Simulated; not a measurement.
# YbOs2Si2, PBE: a self-consistent calculation at fixed positions

Program: an electronic-structure code (development build), plane waves with its own PAW datasets. The cell matches entry 1538237 of the Crystallography Open Database, at 0.990 times its volume per atom.

## Input

Lengths are in Å, energies in eV and positions fractional. Keys for the starting density, mixing and convergence are left out.

```yaml
crystal:
  lattice:
    - [0.0, 4.102118, 0.0]
    - [4.102118, 0.0, 0.0]
    - [2.051059, 2.051059, -4.792649]
  atoms:
    - { symbol: Yb, position: [0.0, 0.0, 0.0] }
    - { symbol: Os, position: [0.75, 0.25, 0.5] }
    - { symbol: Os, position: [0.25, 0.75, 0.5] }
    - { symbol: Si, position: [0.375, 0.375, 0.25] }
    - { symbol: Si, position: [0.625, 0.625, 0.75] }
kpoints:
  mp_grid: { grid: [5, 5, 4], shift: [0.5, 0.5, 0.5] }
magnetization:
  spin_polarized: false
scf:
  occupations: { method: fermi_dirac }
  lower_state_search: "off"
hamiltonian:
  pseudopotentials: { kind: paw }
  xc: pbe
basis:
  ecutwfc: 420
```

## Result

- Free energy: -37838.6703 eV per cell, -7567.7341 eV per atom (its zero depends on the PAW datasets)
- Energy extrapolated to zero smearing: -37838.5758 eV per cell
- Valence electrons: 64
- k-points at the start of the run: 30
- Spin: not polarised

Electrons near each atom are the smooth valence density's integral over a sphere (radii in Å: Yb 1.40, Os 1.40, Si 1.40). The spheres may overlap, only waves up to 11 Å⁻¹ are summed, and the values aren't ionic charges.

| Atom | Electrons |
|---|---|
| Yb 1 | 22.08 |
| Os 2 | 15.21 |
| Os 3 | 15.21 |
| Si 4 | 4.25 |
| Si 5 | 4.25 |

Long-wave Fourier components of the smooth valence density, as its integral over the cell times exp(-iG·r), in electrons:

| h k l | d, Å | Re | Im |
|---|---|---|---|
| 0 0 1 | 4.793 | -5.25 | 0.00 |
| 0 1 0 | 3.771 | 15.9 | 0.00 |
| 0 1 1 | 3.771 | 15.9 | 0.00 |
| 1 0 0 | 3.771 | 15.9 | 0.00 |
| 1 0 1 | 3.771 | 15.9 | 0.00 |
| 1 1 1 | 2.901 | 0.50 | 0.00 |
| 1 -1 0 | 2.901 | 0.50 | 0.00 |
| 0 1 2 | 2.521 | 15.4 | 0.00 |
| 0 1 -1 | 2.521 | 15.4 | 0.00 |
| 1 0 2 | 2.521 | 15.4 | 0.00 |
| 1 0 -1 | 2.521 | 15.4 | 0.00 |
| 1 1 0 | 2.482 | 28.9 | 0.00 |
| 1 1 2 | 2.482 | 28.9 | 0.00 |
| 1 -1 1 | 2.482 | 28.9 | 0.00 |

This state isn't known to be the ground state.
